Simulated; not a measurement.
# GeSrP2O8, RPBE with spin-orbit coupling: a self-consistent calculation at fixed positions

Program: an electronic-structure code (development build), plane waves with its own PAW datasets. The cell is strained, with displaced atoms. It was generated, and needn't be a real material.

## Input

Lengths are in Å, energies in eV and positions fractional. Keys for the starting density, mixing and convergence are left out.

```yaml
crystal:
  lattice:
    - [4.046255, 2.596622, 0.011734]
    - [4.057903, -2.614692, -0.005382]
    - [0.530994, -0.025959, -7.519016]
  atoms:
    - { symbol: Ge, position: [0.989701, 0.008961, 0.006033] }
    - { symbol: Sr, position: [0.984605, 0.019573, 0.501835] }
    - { symbol: P, position: [0.371485, 0.352909, 0.795375] }
    - { symbol: P, position: [0.621826, 0.631417, 0.202303] }
    - { symbol: O, position: [0.220225, 0.231598, 0.952206] }
    - { symbol: O, position: [0.737015, 0.766899, 0.060746] }
    - { symbol: O, position: [0.304285, 0.309141, 0.603196] }
    - { symbol: O, position: [0.715199, 0.668831, 0.391413] }
    - { symbol: O, position: [0.746624, 0.226803, 0.808218] }
    - { symbol: O, position: [0.777, 0.269229, 0.189344] }
    - { symbol: O, position: [0.25544, 0.796757, 0.187818] }
    - { symbol: O, position: [0.253175, 0.721327, 0.816044] }
kpoints:
  mp_grid: { grid: [4, 4, 3], shift: [0.0, 0.0, 0.5] }
magnetization:
  noncollinear: true
  spin_orbit: true
scf:
  occupations: { method: methfessel_paxton, width: 0.0132 }
hamiltonian:
  pseudopotentials: { kind: paw_fr }
  xc: rpbe
basis:
  ecutwfc: 420
```

## Result

- Free energy: -13930.5848 eV per cell, -1160.8821 eV per atom (its zero depends on the PAW datasets)
- Energy extrapolated to zero smearing: -13930.5848 eV per cell
- Valence electrons: 82
- k-points at the start of the run: 26
- Spin: spinor wavefunctions, with every site's spin moment under 0.01 μB

Electrons near each atom are the smooth valence density's integral over a sphere (radii in Å: Ge 1.40, Sr 1.40, P 1.39, O 0.95). The spheres may overlap, only waves up to 11 Å⁻¹ are summed, and the values aren't ionic charges.

| Atom | Electrons |
|---|---|
| Ge 1 | 14.02 |
| Sr 2 | 7.95 |
| P 3 | 8.57 |
| P 4 | 9.70 |
| O 5 | 5.93 |
| O 6 | 6.06 |
| O 7 | 5.85 |
| O 8 | 5.84 |
| O 9 | 5.84 |
| O 10 | 5.91 |
| O 11 | 5.90 |
| O 12 | 5.81 |

Long-wave Fourier components of the smooth valence density, as its integral over the cell times exp(-iG·r), in electrons:

| h k l | d, Å | Re | Im |
|---|---|---|---|
| 0 0 1 | 7.519 | 17.1 | -1.00 |
| 0 1 0 | 4.388 | 11.4 | -2.03 |
| 1 0 0 | 4.372 | 11.8 | 1.47 |
| 1 1 0 | 4.042 | 18.4 | -3.11 |
| 0 1 1 | 3.864 | 21.0 | -0.14 |
| 1 0 1 | 3.834 | 19.2 | -1.31 |
| 0 0 2 | 3.760 | 8.29 | -1.48 |
| 1 0 -1 | 3.728 | -5.61 | 0.70 |
| 0 1 -1 | 3.720 | -3.59 | 1.21 |
| 1 1 1 | 3.668 | -3.41 | -1.41 |
| 1 1 -1 | 3.461 | 19.9 | -1.89 |
| 0 1 2 | 2.918 | 13.0 | -3.32 |
| 1 0 2 | 2.897 | 13.2 | 0.08 |
| 1 1 2 | 2.854 | -4.36 | 0.05 |

This state isn't known to be the ground state.
